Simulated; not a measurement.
# P4Ba2Sb8Si, PBE: a self-consistent calculation at fixed positions

Program: an electronic-structure code (development build), plane waves with its own PAW datasets. The cell is a crystal's, with a point defect. It was generated, and needn't be a real material.

## Input

Lengths are in Å, energies in eV and positions fractional. Keys for the starting density, mixing and convergence are left out.

```yaml
crystal:
  lattice:
    - [-3.677247, 4.810837, 0.021937]
    - [3.589539, -0.010421, 11.812443]
    - [3.681515, 4.813974, -0.031671]
  atoms:
    - { symbol: P, position: [0.282287, 0.584738, 0.966686] }
    - { symbol: P, position: [0.972922, 0.92943, 0.275649] }
    - { symbol: P, position: [0.701205, 0.421756, 0.054694] }
    - { symbol: P, position: [0.036888, 0.077039, 0.709522] }
    - { symbol: Ba, position: [0.109047, 0.250103, 0.147051] }
    - { symbol: Ba, position: [0.868633, 0.745694, 0.874733] }
    - { symbol: Sb, position: [0.115996, 0.597592, 0.398688] }
    - { symbol: Sb, position: [0.491178, 0.590957, 0.508025] }
    - { symbol: Sb, position: [0.505674, 0.905038, 0.473206] }
    - { symbol: Sb, position: [0.397246, 0.911274, 0.130316] }
    - { symbol: Sb, position: [0.881842, 0.412235, 0.596307] }
    - { symbol: Sb, position: [0.518715, 0.407083, 0.503896] }
    - { symbol: Sb, position: [0.492682, 0.090531, 0.53477] }
    - { symbol: Sb, position: [0.607542, 0.101282, 0.875805] }
    - { symbol: Si, position: [0.798377, 0.968716, 0.014718] }
kpoints:
  mp_grid: { grid: [3, 2, 3], shift: [0.5, 0.0, 0.0] }
magnetization:
  spin_polarized: false
scf:
  occupations: { method: fermi_dirac }
hamiltonian:
  pseudopotentials: { kind: paw }
  xc: pbe
total_charge: -2
basis:
  ecutwfc: 420
```

## Result

- Free energy: -67402.6948 eV per cell, -4493.5130 eV per atom (its zero depends on the PAW datasets)
- Energy extrapolated to zero smearing: -67402.5619 eV per cell
- Valence electrons: 166
- k-points at the start of the run: 10
- Spin: not polarised

Electrons near each atom are the smooth valence density's integral over a sphere (radii in Å: P 1.39, Ba 1.40, Sb 1.40, Si 1.40). The spheres may overlap, only waves up to 11 Å⁻¹ are summed, and the values aren't ionic charges.

| Atom | Electrons |
|---|---|
| P 1 | 4.31 |
| P 2 | 4.68 |
| P 3 | 4.29 |
| P 4 | 4.73 |
| Ba 5 | 7.34 |
| Ba 6 | 7.37 |
| Sb 7 | 13.52 |
| Sb 8 | 13.57 |
| Sb 9 | 13.69 |
| Sb 10 | 13.82 |
| Sb 11 | 13.59 |
| Sb 12 | 13.68 |
| Sb 13 | 13.65 |
| Sb 14 | 13.76 |
| Si 15 | 4.46 |

Long-wave Fourier components of the smooth valence density, as its integral over the cell times exp(-iG·r), in electrons:

| h k l | d, Å | Re | Im |
|---|---|---|---|
| 0 1 0 | 11.838 | 3.13 | 0.71 |
| 0 2 0 | 5.919 | 36.9 | -0.61 |
| 0 0 1 | 5.695 | -35.0 | -0.55 |
| 1 0 0 | 5.687 | -35.0 | 4.22 |
| 0 1 1 | 5.660 | 39.3 | -0.68 |
| 1 -1 0 | 5.659 | -34.5 | 0.69 |
| 1 0 1 | 4.812 | 0.60 | 0.48 |
| 0 1 -1 | 4.728 | 12.9 | 1.07 |
| 1 1 0 | 4.720 | -10.6 | 1.26 |
| 1 -2 0 | 4.673 | -12.4 | 2.62 |
| 0 2 1 | 4.670 | -8.50 | -0.48 |
| 1 -1 1 | 4.461 | 12.6 | 3.25 |
| 1 1 1 | 4.455 | -11.0 | 4.47 |
| 0 3 0 | 3.946 | 1.72 | 1.06 |

This state isn't known to be the ground state.
